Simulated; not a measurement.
# Sc2Si2O7, PBE: a self-consistent calculation at fixed positions

Program: an electronic-structure code (development build), plane waves with its own PAW datasets. The cell is a slab in vacuum. It was generated, and needn't be a real material.

## Input

Lengths are in Å, energies in eV and positions fractional. Keys for the starting density, mixing and convergence are left out.

```yaml
crystal:
  lattice:
    - [5.504865, 0.0, 0.0]
    - [-1.499144, 5.353906, 0.0]
    - [0.0, 0.0, 20.70993075]
  atoms:
    - { symbol: Sc, position: [0.344461, 0.737807, 0.41043112] }
    - { symbol: Sc, position: [0.732699, 0.330976, 0.41155211] }
    - { symbol: Si, position: [0.3265, 0.341771, 0.54373158] }
    - { symbol: Si, position: [0.861579, 0.871846, 0.51849465] }
    - { symbol: O, position: [0.106943, 0.088476, 0.52252249] }
    - { symbol: O, position: [0.458459, 0.456606, 0.47325934] }
    - { symbol: O, position: [0.726102, 0.730413, 0.58080471] }
    - { symbol: O, position: [0.537796, 0.240855, 0.58677605] }
    - { symbol: O, position: [0.943517, 0.65188, 0.46205196] }
    - { symbol: O, position: [0.648133, 0.957275, 0.46807277] }
    - { symbol: O, position: [0.229693, 0.553705, 0.58956888] }
kpoints:
  mp_grid: { grid: [4, 4, 1], shift: [0.5, 0.5, 0.0] }
magnetization:
  spin_polarized: false
scf:
  occupations: { method: fermi_dirac }
  lower_state_search: "off"
hamiltonian:
  pseudopotentials: { kind: paw }
  xc: pbe
efield:
  axis: 3
  dipole_correction: true
  amplitude: -0.244
basis:
  ecutwfc: 420
```

## Result

- Free energy: -9514.9520 eV per cell, -864.9956 eV per atom (its zero depends on the PAW datasets)
- Energy extrapolated to zero smearing: -9514.7295 eV per cell
- Valence electrons: 72
- k-points at the start of the run: 8
- Spin: not polarised

Electrons near each atom are the smooth valence density's integral over a sphere (radii in Å: Sc 1.40, Si 1.40, O 0.95). The spheres may overlap, only waves up to 11 Å⁻¹ are summed, and the values aren't ionic charges.

| Atom | Electrons |
|---|---|
| Sc 1 | 9.32 |
| Sc 2 | 9.36 |
| Si 3 | 6.36 |
| Si 4 | 6.61 |
| O 5 | 5.99 |
| O 6 | 5.75 |
| O 7 | 5.60 |
| O 8 | 5.49 |
| O 9 | 5.65 |
| O 10 | 5.71 |
| O 11 | 5.46 |

Long-wave Fourier components of the smooth valence density, as the integral over the cell of the density times exp(-iG·r), in electrons:

| h k l | d, Å | Re | Im |
|---|---|---|---|
| 0 0 1 | 20.710 | -64.7 | -3.24 |
| 0 0 2 | 10.355 | 45.4 | 5.23 |
| 0 0 3 | 6.903 | -21.2 | -5.83 |
| 0 1 0 | 5.354 | -8.70 | 4.21 |
| 1 0 0 | 5.301 | -10.1 | 3.96 |
| 0 1 1 | 5.184 | 8.59 | -3.07 |
| 0 1 -1 | 5.184 | 5.39 | -4.52 |
| 0 0 4 | 5.178 | -0.42 | 5.80 |
| 1 0 1 | 5.135 | 10.5 | -2.58 |
| 1 0 -1 | 5.135 | 6.21 | -4.82 |
| 0 1 2 | 4.756 | -5.51 | 1.15 |
| 0 1 -2 | 4.756 | 0.45 | 4.10 |
| 1 0 2 | 4.719 | -7.71 | 0.96 |
| 1 0 -2 | 4.719 | 0.11 | 4.88 |

This state isn't known to be the ground state.
